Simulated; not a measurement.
# HOGa, a composed functional: a self-consistent calculation at fixed positions

Program: an electronic-structure code (development build), plane waves with its own PAW datasets. The system is an isolated atom, molecule or cluster in a periodic box.

## Input

Lengths are in Å, energies in eV and positions fractional. Keys for the starting density, mixing and convergence are left out.

```yaml
crystal:
  lattice:
    - [14.140691, 0.0, 0.0]
    - [0.0, 14.140691, 0.0]
    - [0.0, 0.0, 14.140691]
  atoms:
    - { symbol: H, position: [0.5, 0.5, 0.5] }
    - { symbol: O, position: [0.513789211, 0.5, 0.567196121] }
    - { symbol: Ga, position: [0.452843938, 0.394939013, 0.64557189] }
kpoints:
  mp_grid: { grid: [1, 1, 1], shift: [0.0, 0.0, 0.0] }
magnetization:
  spin_polarized: false
scf:
  occupations: { method: gaussian, width: 0.0317 }
  lower_state_search: "off"
hamiltonian:
  pseudopotentials: { kind: paw }
  xc:
    exchange: { pbe: { weight: 1.0, kappa: 0.551, mu: 0.1966 } }
    correlation: pbesol
basis:
  ecutwfc: 420
```

## Result

- Free energy: -4354.5631 eV per cell, -1451.5210 eV per atom (its zero depends on the PAW datasets)
- Energy extrapolated to zero smearing: -4354.5631 eV per cell
- Valence electrons: 20
- k-points at the start of the run: 1
- Spin: not polarised

Electrons near each atom are the smooth valence density's integral over a sphere (radii in Å: H 0.66, O 0.95, Ga 1.40). The spheres may overlap, only waves up to 11 Å⁻¹ are summed, and the values aren't ionic charges.

| Atom | Electrons |
|---|---|
| H 1 | 1.04 |
| O 2 | 5.74 |
| Ga 3 | 11.64 |

Long-wave Fourier components of the smooth valence density, as its integral over the cell times exp(-iG·r), in electrons:

| h k l | d, Å | Re | Im |
|---|---|---|---|
| 0 0 1 | 14.141 | -14.2 | 12.5 |
| 0 1 0 | 14.141 | -17.0 | -7.63 |
| 1 0 0 | 14.141 | -19.0 | -3.08 |
| 0 1 1 | 9.999 | 18.3 | -5.68 |
| 0 1 -1 | 9.999 | 6.40 | 14.7 |
| 1 0 1 | 9.999 | 16.2 | -10.2 |
| 1 0 -1 | 9.999 | 10.9 | 13.5 |
| 1 1 0 | 9.999 | 14.0 | 9.40 |
| 1 -1 0 | 9.999 | 18.4 | -4.90 |
| 1 1 1 | 8.164 | -18.1 | 2.52 |
| 1 1 -1 | 8.164 | -2.99 | -13.4 |
| 1 -1 1 | 8.164 | -9.55 | 14.5 |
| 1 -1 -1 | 8.164 | -16.8 | -8.33 |
| 0 0 2 | 7.070 | 1.74 | -15.9 |

This state isn't known to be the ground state.
